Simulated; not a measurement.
# K8Cu8O8, a composed functional: a self-consistent calculation at fixed positions

Program: an electronic-structure code (development build), plane waves with its own PAW datasets. The cell is disordered. It was generated, and needn't be a real material.

## Input

Lengths are in Å, energies in eV and positions fractional. Keys for the starting density, mixing and convergence are left out.

```yaml
crystal:
  lattice:
    - [6.591197, 1.09328, -0.301206]
    - [0.035594, 9.527067, -1.165696]
    - [-0.879169, 0.524825, 8.330408]
  atoms:
    - { symbol: K, position: [0.595642, 0.329313, 0.818155] }
    - { symbol: K, position: [0.093288, 0.23312, 0.710779] }
    - { symbol: K, position: [0.469899, 0.029332, 0.976616] }
    - { symbol: K, position: [0.888747, 0.665562, 0.370476] }
    - { symbol: K, position: [0.745171, 0.774058, 0.745446] }
    - { symbol: K, position: [0.991486, 0.506564, 0.999776] }
    - { symbol: K, position: [0.821131, 0.044276, 0.332229] }
    - { symbol: K, position: [0.274429, 0.657469, 0.749796] }
    - { symbol: Cu, position: [0.438968, 0.828679, 0.414506], spin: 1.0 }
    - { symbol: Cu, position: [0.585656, 0.713784, 0.058886], spin: -1.0 }
    - { symbol: Cu, position: [0.196434, 0.828166, 0.064807], spin: 1.0 }
    - { symbol: Cu, position: [0.372833, 0.300656, 0.475289], spin: -1.0 }
    - { symbol: Cu, position: [0.263166, 0.072397, 0.286809], spin: 1.0 }
    - { symbol: Cu, position: [0.351695, 0.304336, 0.163764], spin: -1.0 }
    - { symbol: Cu, position: [0.546507, 0.059064, 0.602616], spin: 1.0 }
    - { symbol: Cu, position: [0.460823, 0.553015, 0.438756], spin: -1.0 }
    - { symbol: O, position: [0.950226, 0.00174, 0.847747] }
    - { symbol: O, position: [0.096874, 0.156355, 0.034919] }
    - { symbol: O, position: [0.869724, 0.930129, 0.035248] }
    - { symbol: O, position: [0.148289, 0.98023, 0.557402] }
    - { symbol: O, position: [0.376409, 0.528737, 0.12976] }
    - { symbol: O, position: [0.236486, 0.666682, 0.249654] }
    - { symbol: O, position: [0.96094, 0.390764, 0.277509] }
    - { symbol: O, position: [0.747534, 0.429785, 0.563537] }
kpoints:
  mp_grid: { grid: [3, 2, 2], shift: [0.5, 0.0, 0.5] }
magnetization:
  spin_polarized: true
scf:
  occupations: { method: fermi_dirac }
hamiltonian:
  pseudopotentials: { kind: paw }
  xc: { exchange: rpw86, correlation: pbe }
basis:
  ecutwfc: 420
```

## Result

- Free energy: -70237.8091 eV per cell, -2926.5754 eV per atom (its zero depends on the PAW datasets)
- Energy extrapolated to zero smearing: -70237.6654 eV per cell
- Valence electrons: 272
- k-points at the start of the run: 6
- Spin: collinear

Electrons near each atom are the smooth valence density's integral over a sphere (radii in Å: K 1.40, Cu 1.40, O 0.95). The spheres may overlap, only waves up to 11 Å⁻¹ are summed, and the values aren't ionic charges. The spin moments are the program's own, from other spheres that don't overlap.

| Atom | Electrons | Spin moment, μB |
|---|---|---|
| K 1 | 7.86 | 0.00 |
| K 2 | 7.85 | 0.00 |
| K 3 | 7.92 | 0.00 |
| K 4 | 7.86 | 0.00 |
| K 5 | 7.87 | 0.00 |
| K 6 | 7.89 | 0.00 |
| K 7 | 7.86 | 0.00 |
| K 8 | 7.85 | 0.00 |
| Cu 9 | 18.14 | -0.01 |
| Cu 10 | 18.18 | 0.00 |
| Cu 11 | 18.15 | 0.00 |
| Cu 12 | 18.19 | -0.01 |
| Cu 13 | 18.09 | 0.00 |
| Cu 14 | 18.15 | -0.01 |
| Cu 15 | 18.14 | 0.00 |
| Cu 16 | 18.16 | 0.00 |
| O 17 | 5.25 | -0.09 |
| O 18 | 5.31 | -0.26 |
| O 19 | 5.36 | 0.01 |
| O 20 | 5.35 | -0.12 |
| O 21 | 5.36 | -0.01 |
| O 22 | 5.39 | -0.04 |
| O 23 | 5.27 | -0.88 |
| O 24 | 5.35 | -0.11 |

Long-wave Fourier components of the smooth valence density, as the integral over the cell of the density times exp(-iG·r), in electrons:

| h k l | d, Å | Re | Im |
|---|---|---|---|
| 0 1 0 | 9.450 | 16.8 | 8.05 |
| 0 0 1 | 8.308 | -11.8 | -45.1 |
| 1 0 0 | 6.533 | -57.4 | -51.7 |
| 0 1 -1 | 6.354 | -4.20 | 14.9 |
| 0 1 1 | 6.130 | 9.68 | 28.6 |
| 1 1 0 | 5.844 | -8.11 | -10.4 |
| 1 0 -1 | 5.494 | 77.8 | -10.8 |
| 1 1 -1 | 5.126 | 20.0 | -7.13 |
| 1 -1 0 | 5.002 | 25.7 | -3.49 |
| 1 0 1 | 4.840 | -4.74 | 12.7 |
| 0 2 0 | 4.725 | -9.29 | -2.65 |
| 1 1 1 | 4.496 | -6.99 | -0.85 |
| 1 -1 -1 | 4.445 | 7.36 | 20.6 |
| 0 2 -1 | 4.173 | -21.7 | 3.02 |

This state isn't known to be the ground state.
